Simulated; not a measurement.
# Ga2W, r2SCAN with spin-orbit coupling: a self-consistent calculation at fixed positions

Program: an electronic-structure code (development build), plane waves with its own PAW datasets. The cell is a known structure type with other elements put in, at an estimated volume. It was generated, and needn't be a real material.

## Input

Lengths are in Å, energies in eV and positions fractional. Keys for the starting density, mixing and convergence are left out.

```yaml
crystal:
  lattice:
    - [0.0, 3.381132, 0.0]
    - [3.381132, 0.0, 0.0]
    - [1.690566, 1.690566, -4.118789]
  atoms:
    - { symbol: Ga, position: [0.3347, 0.3347, 0.3306] }
    - { symbol: Ga, position: [0.6653, 0.6653, 0.6694] }
    - { symbol: W, position: [0.0, 0.0, 0.0], spin: 1, spin_axis: [0.35498, 0.35498, -0.86486] }
kpoints:
  mp_grid: { grid: [6, 6, 5], shift: [0.0, 0.0, 0.0] }
magnetization:
  noncollinear: true
  spin_orbit: true
scf:
  occupations: { method: fermi_dirac, width: 0.0405 }
hamiltonian:
  pseudopotentials: { kind: paw_fr }
  xc: r2scan
basis:
  ecutwfc: 500
```

## Result

- Free energy: -17947.7230 eV per cell, -5982.5743 eV per atom (its zero depends on the PAW datasets)
- Energy extrapolated to zero smearing: -17947.7179 eV per cell
- Valence electrons: 40
- k-points at the start of the run: 55
- Spin: spinor wavefunctions, with every site's spin moment under 0.01 μB

Electrons near each atom are the smooth valence density's integral over a sphere (radii in Å: Ga 1.40, W 1.40). The spheres may overlap, only waves up to 11 Å⁻¹ are summed, and the values aren't ionic charges.

| Atom | Electrons |
|---|---|
| Ga 1 | 12.34 |
| Ga 2 | 12.34 |
| W 3 | 12.34 |

Long-wave Fourier components of the smooth valence density, as its integral over the cell times exp(-iG·r), in electrons:

| h k l | d, Å | Re | Im |
|---|---|---|---|
| 0 0 1 | 4.119 | -0.41 | 0.00 |
| 0 1 0 | 3.128 | -1.77 | 0.00 |
| 0 1 1 | 3.128 | -1.77 | 0.00 |
| 1 0 0 | 3.128 | -1.77 | 0.00 |
| 1 0 1 | 3.128 | -1.77 | 0.00 |
| 1 1 1 | 2.391 | 21.1 | 0.00 |
| 1 -1 0 | 2.391 | 21.1 | 0.00 |
| 0 1 2 | 2.131 | 18.9 | 0.00 |
| 0 1 -1 | 2.131 | 18.9 | 0.00 |
| 1 0 2 | 2.131 | 18.9 | 0.00 |
| 1 0 -1 | 2.131 | 18.9 | 0.00 |
| 1 1 0 | 2.068 | -2.78 | 0.00 |
| 1 1 2 | 2.068 | -2.79 | 0.00 |
| 1 -1 1 | 2.068 | -2.78 | 0.00 |

This state isn't known to be the ground state.
